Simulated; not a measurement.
# InScAg2, r2SCAN0: a self-consistent calculation at fixed positions

Program: an electronic-structure code (development build), plane waves with its own PAW datasets. The cell is a known structure type with other elements put in, then strained and with its atoms displaced. It was generated, and needn't be a real material.

## Input

Lengths are in Å, energies in eV and positions fractional. Keys for the starting density, mixing and convergence are left out.

```yaml
crystal:
  lattice:
    - [0.04999, 3.48005, 3.39399]
    - [3.327182, 0.076438, 3.367543]
    - [3.40507, 3.53149, -0.00145]
  atoms:
    - { symbol: In, position: [0.999754, 0.99009, 0.995511] }
    - { symbol: Sc, position: [0.503532, 0.51784, 0.489354] }
    - { symbol: Ag, position: [0.22755, 0.248781, 0.267989] }
    - { symbol: Ag, position: [0.742599, 0.741494, 0.750948] }
kpoints:
  mp_grid: { grid: [3, 3, 3], shift: [0, 0, 0] }
magnetization:
  spin_polarized: false
scf:
  occupations: { method: fermi_dirac }
hamiltonian:
  pseudopotentials: { kind: paw }
  xc: r2scan0
basis:
  ecutwfc: 500
```

## Result

The hybrid ran on the mesh above. Its free energy and density were then corrected to a 5×5×5 mesh, by adding the change that an r2SCAN run showed between the two meshes.

- Free energy: -22959.4929 eV per cell, -5739.8732 eV per atom (its zero depends on the PAW datasets)
- Valence electrons: 62
- k-points at the start of the run: 14
- Spin: not polarised

Electrons near each atom are the smooth valence density's integral over a sphere (radii in Å: In 1.40, Sc 1.40, Ag 1.40). The spheres may overlap, only waves up to 11 Å⁻¹ are summed, and the values aren't ionic charges.

| Atom | Electrons |
|---|---|
| In 1 | 11.51 |
| Sc 2 | 9.34 |
| Ag 3 | 18.20 |
| Ag 4 | 18.19 |

Long-wave Fourier components of the smooth valence density, as the integral over the cell of the density times exp(-iG·r), in electrons:

| h k l | d, Å | Re | Im |
|---|---|---|---|
| 0 0 1 | 3.971 | 0.12 | -0.16 |
| 1 1 1 | 3.967 | 2.56 | 1.44 |
| 1 0 0 | 3.892 | 3.10 | 0.32 |
| 0 1 0 | 3.851 | 1.04 | 1.40 |
| 1 0 1 | 3.466 | -12.3 | -0.39 |
| 1 1 0 | 3.381 | -12.1 | -3.82 |
| 0 1 1 | 3.339 | -12.2 | 1.23 |
| 1 1 2 | 2.451 | 32.4 | 0.84 |
| 2 1 1 | 2.429 | 31.8 | 3.45 |
| 0 1 -1 | 2.411 | 31.7 | 1.19 |
| 1 0 -1 | 2.386 | 31.2 | 2.54 |
| 1 2 1 | 2.366 | 31.0 | 1.98 |
| 1 -1 0 | 2.361 | 31.1 | 1.37 |
| 2 1 2 | 2.103 | 0.08 | 0.66 |

This state isn't known to be the ground state.
